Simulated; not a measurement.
# Ga2SiMn3Dy3, a composed functional: a self-consistent calculation at fixed positions

Program: an electronic-structure code (development build), plane waves with its own PAW datasets. The cell is strained, with displaced atoms. It was generated, and needn't be a real material.

## Input

Lengths are in Å, energies in eV and positions fractional. Keys for the starting density, mixing and convergence are left out.

```yaml
crystal:
  lattice:
    - [6.767596, -9.0e-06, -0.001736]
    - [-3.383806, 5.857733, 0.001591]
    - [-0.00106, 0.000509, 4.133332]
  atoms:
    - { symbol: Ga, position: [0.323721, 0.649227, 0.976026] }
    - { symbol: Ga, position: [0.694835, 0.362494, 0.982686] }
    - { symbol: Si, position: [0.990511, 0.999265, 0.500403] }
    - { symbol: Mn, position: [0.242425, 0.984412, 0.996645] }
    - { symbol: Mn, position: [0.734442, 0.712654, 0.063589] }
    - { symbol: Mn, position: [0.035909, 0.299806, 0.981055] }
    - { symbol: Dy, position: [0.554832, 0.003301, 0.486387] }
    - { symbol: Dy, position: [0.436752, 0.418643, 0.559574] }
    - { symbol: Dy, position: [0.988921, 0.583299, 0.517907] }
kpoints:
  mp_grid: { grid: [3, 3, 4], shift: [0.0, 0.0, 0.0] }
magnetization:
  spin_polarized: false
scf:
  occupations: { method: fermi_dirac }
  lower_state_search: standard
hamiltonian:
  pseudopotentials: { kind: paw }
  xc: { exchange: r2scan, correlation: pbe }
basis:
  ecutwfc: 500
```

## Result

- Free energy: -51760.8489 eV per cell, -5751.2054 eV per atom (its zero depends on the PAW datasets)
- Energy extrapolated to zero smearing: -51760.3758 eV per cell
- Valence electrons: 135
- k-points at the start of the run: 19
- Spin: not polarised

Electrons near each atom are the smooth valence density's integral over a sphere (radii in Å: Ga 1.40, Si 1.40, Mn 1.40, Dy 1.40). The spheres may overlap, only waves up to 11 Å⁻¹ are summed, and the values aren't ionic charges.

| Atom | Electrons |
|---|---|
| Ga 1 | 12.63 |
| Ga 2 | 12.64 |
| Si 3 | 3.28 |
| Mn 4 | 14.34 |
| Mn 5 | 14.52 |
| Mn 6 | 14.53 |
| Dy 7 | 17.88 |
| Dy 8 | 18.02 |
| Dy 9 | 18.02 |

Long-wave Fourier components of the smooth valence density, as its integral over the cell times exp(-iG·r), in electrons:

| h k l | d, Å | Re | Im |
|---|---|---|---|
| 1 -1 0 | 5.860 | -10.2 | -7.66 |
| 1 0 0 | 5.860 | -8.75 | -2.00 |
| 0 1 0 | 5.858 | -18.3 | 1.99 |
| 0 0 1 | 4.133 | 10.2 | 5.76 |
| 2 -1 0 | 3.384 | -1.60 | 0.29 |
| 1 -2 0 | 3.382 | -13.6 | -1.15 |
| 1 1 0 | 3.382 | -11.2 | -4.39 |
| 1 -1 -1 | 3.379 | 9.68 | 4.15 |
| 1 0 -1 | 3.378 | 4.72 | -2.41 |
| 0 1 1 | 3.378 | 7.80 | -6.93 |
| 1 0 1 | 3.377 | 19.6 | -4.90 |
| 0 1 -1 | 3.377 | -5.83 | 8.26 |
| 1 -1 1 | 3.377 | 9.13 | 2.37 |
| 2 -2 0 | 2.930 | 7.28 | -1.84 |

This state isn't known to be the ground state.
